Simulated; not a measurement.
# PrRh2Rb, a composed functional: a self-consistent calculation at fixed positions

Program: an electronic-structure code (development build), plane waves with its own PAW datasets. The cell is a known structure type with other elements put in, then strained and with its atoms displaced. It was generated, and needn't be a real material.

## Input

Lengths are in Å, energies in eV and positions fractional. Keys for the starting density, mixing and convergence are left out.

```yaml
crystal:
  lattice:
    - [4.046947, -0.027153, 0.075624]
    - [-2.046989, 3.472885, -0.012346]
    - [-1.89457, 1.21985, 7.323511]
  atoms:
    - { symbol: Pr, position: [0.5012, 0.489892, 0.505804] }
    - { symbol: Rh, position: [0.241544, 0.76666, 0.698424] }
    - { symbol: Rh, position: [0.748737, 0.21808, 0.300465] }
    - { symbol: Rb, position: [0.000207, 0.98432, 0.004908] }
kpoints:
  mp_grid: { grid: [5, 5, 3], shift: [0.5, 0.0, 0.5] }
magnetization:
  spin_polarized: false
scf:
  occupations: { method: fermi_dirac, width: 0.0424 }
  lower_state_search: "off"
hamiltonian:
  pseudopotentials: { kind: paw }
  xc:
    exchange: { pbe: { weight: 1.0, kappa: 1.297, mu: 0.1107 } }
    correlation: pbe
basis:
  ecutwfc: 420
```

## Result

- Free energy: -22663.0761 eV per cell, -5665.7690 eV per atom (its zero depends on the PAW datasets)
- Energy extrapolated to zero smearing: -22663.0558 eV per cell
- Valence electrons: 56
- k-points at the start of the run: 38
- Spin: not polarised

Electrons near each atom are the smooth valence density's integral over a sphere (radii in Å: Pr 1.40, Rh 1.40, Rb 1.40). The spheres may overlap, only waves up to 11 Å⁻¹ are summed, and the values aren't ionic charges.

| Atom | Electrons |
|---|---|
| Pr 1 | 10.67 |
| Rh 2 | 16.22 |
| Rh 3 | 16.18 |
| Rb 4 | 7.52 |

Long-wave Fourier components of the smooth valence density, as its integral over the cell times exp(-iG·r), in electrons:

| h k l | d, Å | Re | Im |
|---|---|---|---|
| 0 0 1 | 7.348 | -13.3 | 0.12 |
| 0 0 2 | 3.674 | -7.56 | -0.97 |
| 1 -1 -1 | 3.456 | 1.70 | -0.18 |
| 1 0 0 | 3.449 | -1.22 | 0.06 |
| 0 1 0 | 3.409 | 1.89 | 0.23 |
| 1 -1 0 | 3.371 | -11.9 | -0.53 |
| 0 1 1 | 3.314 | -11.8 | -0.68 |
| 1 0 -1 | 3.273 | -11.1 | -0.28 |
| 1 0 1 | 2.991 | 29.7 | 0.31 |
| 1 -1 -2 | 2.929 | 28.1 | -0.60 |
| 0 1 -1 | 2.910 | 27.7 | 1.86 |
| 1 -1 1 | 2.781 | 8.45 | -0.08 |
| 0 1 2 | 2.741 | 8.20 | 0.70 |
| 1 0 -2 | 2.676 | 10.2 | 0.17 |

This state isn't known to be the ground state.
